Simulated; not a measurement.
# Cd6Y2, a composed functional: a self-consistent calculation at fixed positions

Program: an electronic-structure code (development build), plane waves with its own PAW datasets. The cell matches entry 1524117 of the Crystallography Open Database, at 1.036 times its volume per atom.

## Input

Lengths are in Å, energies in eV and positions fractional. Keys for the starting density, mixing and convergence are left out.

```yaml
crystal:
  lattice:
    - [3.564186, 5.497064, 0.0]
    - [3.564186, -5.497064, 0.0]
    - [0.0, 0.0, -4.894937]
  atoms:
    - { symbol: Cd, position: [0.8249, 0.1751, 0.75] }
    - { symbol: Cd, position: [0.1751, 0.8249, 0.25] }
    - { symbol: "Y", position: [0.3679, 0.6321, 0.75] }
    - { symbol: "Y", position: [0.6321, 0.3679, 0.25] }
    - { symbol: Cd, position: [0.3079, 0.1179, 0.75] }
    - { symbol: Cd, position: [0.6921, 0.8821, 0.25] }
    - { symbol: Cd, position: [0.1179, 0.3079, 0.25] }
    - { symbol: Cd, position: [0.8821, 0.6921, 0.75] }
kpoints:
  mp_grid: { grid: [2, 2, 3], shift: [0, 0, 0] }
magnetization:
  spin_polarized: false
scf:
  occupations: { method: fermi_dirac }
hamiltonian:
  pseudopotentials: { kind: paw }
  xc: { preset: r2scan0, exx: 0.231 }
basis:
  ecutwfc: 500
```

## Result

The hybrid ran on the mesh above. Its free energy and density were then corrected to a 3×3×4 mesh, by adding the change that an r2SCAN run showed between the two meshes.

- Free energy: -57328.7865 eV per cell, -7166.0983 eV per atom (its zero depends on the PAW datasets)
- Valence electrons: 142
- k-points at the start of the run: 6
- Spin: not polarised

Electrons near each atom are the smooth valence density's integral over a sphere (radii in Å: Cd 1.40, Y 1.40). The spheres may overlap, only waves up to 11 Å⁻¹ are summed, and the values aren't ionic charges.

| Atom | Electrons |
|---|---|
| Cd 1 | 18.77 |
| Cd 2 | 18.77 |
| Y 3 | 8.73 |
| Y 4 | 8.73 |
| Cd 5 | 18.79 |
| Cd 6 | 18.79 |
| Cd 7 | 18.79 |
| Cd 8 | 18.79 |

Long-wave Fourier components of the smooth valence density, as its integral over the cell times exp(-iG·r), in electrons:

| h k l | d, Å | Re | Im |
|---|---|---|---|
| 1 0 0 | 5.981 | 18.0 | 0.00 |
| 0 1 0 | 5.981 | 18.0 | 0.00 |
| 1 -1 0 | 5.497 | 3.68 | 0.00 |
| 1 0 1 | 3.788 | -9.88 | 0.00 |
| 1 0 -1 | 3.788 | 9.88 | 0.00 |
| 0 1 1 | 3.788 | 9.88 | 0.00 |
| 0 1 -1 | 3.788 | -9.88 | 0.00 |
| 1 -1 1 | 3.656 | 19.4 | 0.00 |
| 1 -1 -1 | 3.656 | -19.4 | 0.00 |
| 1 1 0 | 3.564 | -11.2 | 0.00 |
| 2 -1 0 | 3.259 | -22.1 | 0.00 |
| 1 -2 0 | 3.259 | -22.1 | 0.00 |
| 2 0 0 | 2.991 | -34.5 | 0.00 |
| 0 2 0 | 2.991 | -34.5 | 0.00 |

This state isn't known to be the ground state.
